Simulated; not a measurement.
# O8YCu4Ba2, a composed functional: a self-consistent calculation at fixed positions

Program: an electronic-structure code (development build), plane waves with its own PAW datasets. The cell is strained, with displaced atoms. It was generated, and needn't be a real material.

## Input

Lengths are in Å, energies in eV and positions fractional. Keys for the starting density, mixing and convergence are left out.

```yaml
crystal:
  lattice:
    - [-3.912467, -0.001937, 0.001526]
    - [-0.001952, -3.939085, 0.00321]
    - [-0.00443, 1.958258, 13.829709]
  atoms:
    - { symbol: O, position: [0.978252, 0.140975, 0.292073] }
    - { symbol: O, position: [0.016267, 0.861774, 0.712539] }
    - { symbol: O, position: [0.986237, 0.726605, 0.438269] }
    - { symbol: O, position: [0.999604, 0.297796, 0.564758] }
    - { symbol: "Y", position: [0.489809, 0.503412, 0.997991] }
    - { symbol: Cu, position: [0.000917, 0.058566, 0.124512] }
    - { symbol: Cu, position: [0.01121, 0.932284, 0.873684] }
    - { symbol: O, position: [0.512954, 0.068064, 0.102455] }
    - { symbol: O, position: [0.479793, 0.95162, 0.892738] }
    - { symbol: Ba, position: [0.492802, 0.622827, 0.269988] }
    - { symbol: Ba, position: [0.499263, 0.378136, 0.73186] }
    - { symbol: O, position: [0.996627, 0.559458, 0.107756] }
    - { symbol: O, position: [0.991901, 0.447985, 0.895452] }
    - { symbol: Cu, position: [0.012266, 0.209623, 0.428954] }
    - { symbol: Cu, position: [0.987966, 0.774023, 0.577225] }
kpoints:
  mp_grid: { grid: [5, 5, 2], shift: [0.5, 0.0, 0.0] }
magnetization:
  spin_polarized: false
scf:
  occupations: { method: fermi_dirac }
  lower_state_search: "off"
hamiltonian:
  pseudopotentials: { kind: paw }
  xc:
    exchange: { pbe: { weight: 1.0, kappa: 0.955, mu: 0.2075 } }
    correlation: pbesol
basis:
  ecutwfc: 420
```

## Result

- Free energy: -46812.1724 eV per cell, -3120.8115 eV per atom (its zero depends on the PAW datasets)
- Energy extrapolated to zero smearing: -46812.1034 eV per cell
- Valence electrons: 155
- k-points at the start of the run: 26
- Spin: not polarised

Electrons near each atom are the smooth valence density's integral over a sphere (radii in Å: O 0.95, Y 1.40, Cu 1.40, Ba 1.40). The spheres may overlap, only waves up to 11 Å⁻¹ are summed, and the values aren't ionic charges.

| Atom | Electrons |
|---|---|
| O 1 | 5.60 |
| O 2 | 5.62 |
| O 3 | 5.60 |
| O 4 | 5.63 |
| Y 5 | 8.84 |
| Cu 6 | 18.95 |
| Cu 7 | 19.04 |
| O 8 | 5.66 |
| O 9 | 5.68 |
| Ba 10 | 7.38 |
| Ba 11 | 7.38 |
| O 12 | 5.65 |
| O 13 | 5.67 |
| Cu 14 | 19.14 |
| Cu 15 | 19.17 |

Long-wave Fourier components of the smooth valence density, as its integral over the cell times exp(-iG·r), in electrons:

| h k l | d, Å | Re | Im |
|---|---|---|---|
| 0 0 1 | 13.831 | 6.06 | 1.13 |
| 0 0 2 | 6.916 | 18.4 | -0.24 |
| 0 0 3 | 4.610 | -22.9 | -0.12 |
| 1 0 0 | 3.913 | 67.1 | -1.16 |
| 0 1 0 | 3.901 | 25.9 | 1.10 |
| 0 1 -1 | 3.899 | 29.1 | 1.00 |
| 1 0 1 | 3.765 | -21.6 | -1.05 |
| 1 0 -1 | 3.764 | -24.3 | -2.06 |
| 0 1 1 | 3.624 | -10.0 | -0.57 |
| 0 1 -2 | 3.620 | -10.8 | -2.31 |
| 0 0 4 | 3.458 | -37.5 | -0.36 |
| 1 0 2 | 3.406 | 21.0 | -1.01 |
| 1 0 -2 | 3.404 | 15.3 | 0.98 |
| 0 1 2 | 3.211 | 4.00 | 0.62 |

This state isn't known to be the ground state.
